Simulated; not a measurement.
# K4P4Na2In2, a composed functional: a self-consistent calculation at fixed positions

Program: an electronic-structure code (development build), plane waves with its own PAW datasets. The cell is strained, with displaced atoms. It was generated, and needn't be a real material.

## Input

Lengths are in Å, energies in eV and positions fractional. Keys for the starting density, mixing and convergence are left out.

```yaml
crystal:
  lattice:
    - [-0.020692, -0.035364, 6.667844]
    - [6.609284, -0.007974, -0.020759]
    - [3.306055, 7.353282, -3.384045]
  atoms:
    - { symbol: K, position: [0.777301, 0.397445, 0.627299] }
    - { symbol: K, position: [0.144819, 0.642348, 0.330778] }
    - { symbol: K, position: [0.675824, 0.019957, 0.367372] }
    - { symbol: K, position: [0.323351, 0.908755, 0.658416] }
    - { symbol: P, position: [0.591871, 0.668949, 0.176238] }
    - { symbol: P, position: [0.422406, 0.394705, 0.806703] }
    - { symbol: P, position: [0.923416, 0.794744, 0.827795] }
    - { symbol: P, position: [0.108122, 0.199049, 0.178752] }
    - { symbol: Na, position: [0.2595, 0.021114, 0.97162] }
    - { symbol: Na, position: [0.77601, 0.001323, 0.993154] }
    - { symbol: In, position: [0.73251, 0.501014, 0.985929] }
    - { symbol: In, position: [0.281244, 0.519637, 0.017705] }
kpoints:
  mp_grid: { grid: [3, 3, 3], shift: [0.5, 0.5, 0.0] }
magnetization:
  spin_polarized: false
scf:
  occupations: { method: fermi_dirac }
  lower_state_search: "off"
hamiltonian:
  pseudopotentials: { kind: paw }
  xc: { exchange: { rpw86: 0.77, slater: 0.23 }, correlation: lda }
basis:
  ecutwfc: 420
```

## Result

- Free energy: -23605.4643 eV per cell, -1967.1220 eV per atom (its zero depends on the PAW datasets)
- Energy extrapolated to zero smearing: -23605.4641 eV per cell
- Valence electrons: 100
- k-points at the start of the run: 14
- Spin: not polarised

Electrons near each atom are the smooth valence density's integral over a sphere (radii in Å: K 1.40, P 1.39, Na 1.40, In 1.40). The spheres may overlap, only waves up to 11 Å⁻¹ are summed, and the values aren't ionic charges.

| Atom | Electrons |
|---|---|
| K 1 | 7.84 |
| K 2 | 7.85 |
| K 3 | 7.84 |
| K 4 | 7.87 |
| P 5 | 4.57 |
| P 6 | 4.60 |
| P 7 | 4.56 |
| P 8 | 4.45 |
| Na 9 | 8.41 |
| Na 10 | 8.41 |
| In 11 | 11.66 |
| In 12 | 11.64 |

Long-wave Fourier components of the smooth valence density, as its integral over the cell times exp(-iG·r), in electrons:

| h k l | d, Å | Re | Im |
|---|---|---|---|
| 0 0 1 | 7.339 | 28.4 | 1.21 |
| 1 0 -1 | 6.095 | -0.06 | 0.50 |
| 1 0 0 | 6.046 | -3.57 | 1.10 |
| 0 1 0 | 6.032 | -5.66 | 5.86 |
| 0 1 1 | 6.021 | -5.68 | 0.09 |
| 1 -1 -1 | 4.709 | 1.57 | 1.08 |
| 1 1 0 | 4.679 | 6.44 | -0.38 |
| 1 -1 -2 | 3.974 | 4.78 | 0.39 |
| 1 0 -2 | 3.965 | 0.29 | 2.39 |
| 1 1 -1 | 3.962 | -9.19 | -4.43 |
| 1 -1 0 | 3.953 | -5.69 | -1.90 |
| 0 1 -1 | 3.937 | -8.52 | -0.70 |
| 1 1 1 | 3.929 | 12.5 | 4.07 |
| 0 1 2 | 3.928 | -7.08 | 2.56 |

This state isn't known to be the ground state.
